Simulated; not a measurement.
# Al2HgS4, a composed functional: a self-consistent calculation at fixed positions

Program: an electronic-structure code (development build), plane waves with its own PAW datasets. The cell is strained, with displaced atoms. It was generated, and needn't be a real material.

## Input

Lengths are in Å, energies in eV and positions fractional. Keys for the starting density, mixing and convergence are left out.

```yaml
crystal:
  lattice:
    - [-0.030524, 5.701469, 0.02352]
    - [5.556739, -0.030524, 0.098613]
    - [2.670927, 2.813487, -5.311049]
  atoms:
    - { symbol: Al, position: [0.47585, 0.498342, 0.012243] }
    - { symbol: Hg, position: [0.000948, 0.096785, 0.942191] }
    - { symbol: Al, position: [0.771387, 0.275446, 0.515086] }
    - { symbol: S, position: [0.38726, 0.461033, 0.735963] }
    - { symbol: S, position: [0.63862, 0.121594, 0.205326] }
    - { symbol: S, position: [0.915552, 0.869987, 0.709697] }
    - { symbol: S, position: [0.13222, 0.61855, 0.257361] }
kpoints:
  mp_grid: { grid: [4, 4, 4], shift: [0.0, 0.5, 0.0] }
magnetization:
  spin_polarized: false
scf:
  occupations: { method: fermi_dirac }
  lower_state_search: "off"
hamiltonian:
  pseudopotentials: { kind: paw }
  xc: { exchange: r2scan, correlation: pbesol }
basis:
  ecutwfc: 500
```

## Result

- Free energy: -18565.6423 eV per cell, -2652.2346 eV per atom (its zero depends on the PAW datasets)
- Energy extrapolated to zero smearing: -18565.6423 eV per cell
- Valence electrons: 50
- k-points at the start of the run: 32
- Spin: not polarised

Electrons near each atom are the smooth valence density's integral over a sphere (radii in Å: Al 1.40, Hg 1.40, S 1.32). The spheres may overlap, only waves up to 11 Å⁻¹ are summed, and the values aren't ionic charges.

| Atom | Electrons |
|---|---|
| Al 1 | 2.22 |
| Hg 2 | 18.88 |
| Al 3 | 1.81 |
| S 4 | 5.45 |
| S 5 | 5.62 |
| S 6 | 5.29 |
| S 7 | 5.42 |

Long-wave Fourier components of the smooth valence density, as its integral over the cell times exp(-iG·r), in electrons:

| h k l | d, Å | Re | Im |
|---|---|---|---|
| 0 0 1 | 5.370 | 15.3 | 5.96 |
| 1 0 0 | 5.053 | 16.0 | 0.54 |
| 1 0 1 | 5.018 | 12.7 | 5.21 |
| 0 1 0 | 5.005 | 10.5 | -8.69 |
| 0 1 1 | 4.864 | 13.4 | -5.47 |
| 1 -1 0 | 4.000 | 11.8 | 10.1 |
| 1 1 1 | 3.956 | 15.0 | -0.72 |
| 1 -1 1 | 3.238 | 7.00 | 22.5 |
| 1 1 0 | 3.233 | 14.4 | 3.70 |
| 1 -1 -1 | 3.179 | 12.0 | -7.82 |
| 1 1 2 | 3.139 | 14.4 | -9.42 |
| 0 1 -1 | 3.058 | 8.29 | -10.6 |
| 1 0 -1 | 3.043 | 10.0 | -4.45 |
| 1 0 2 | 3.020 | 10.5 | 9.63 |

This state isn't known to be the ground state.
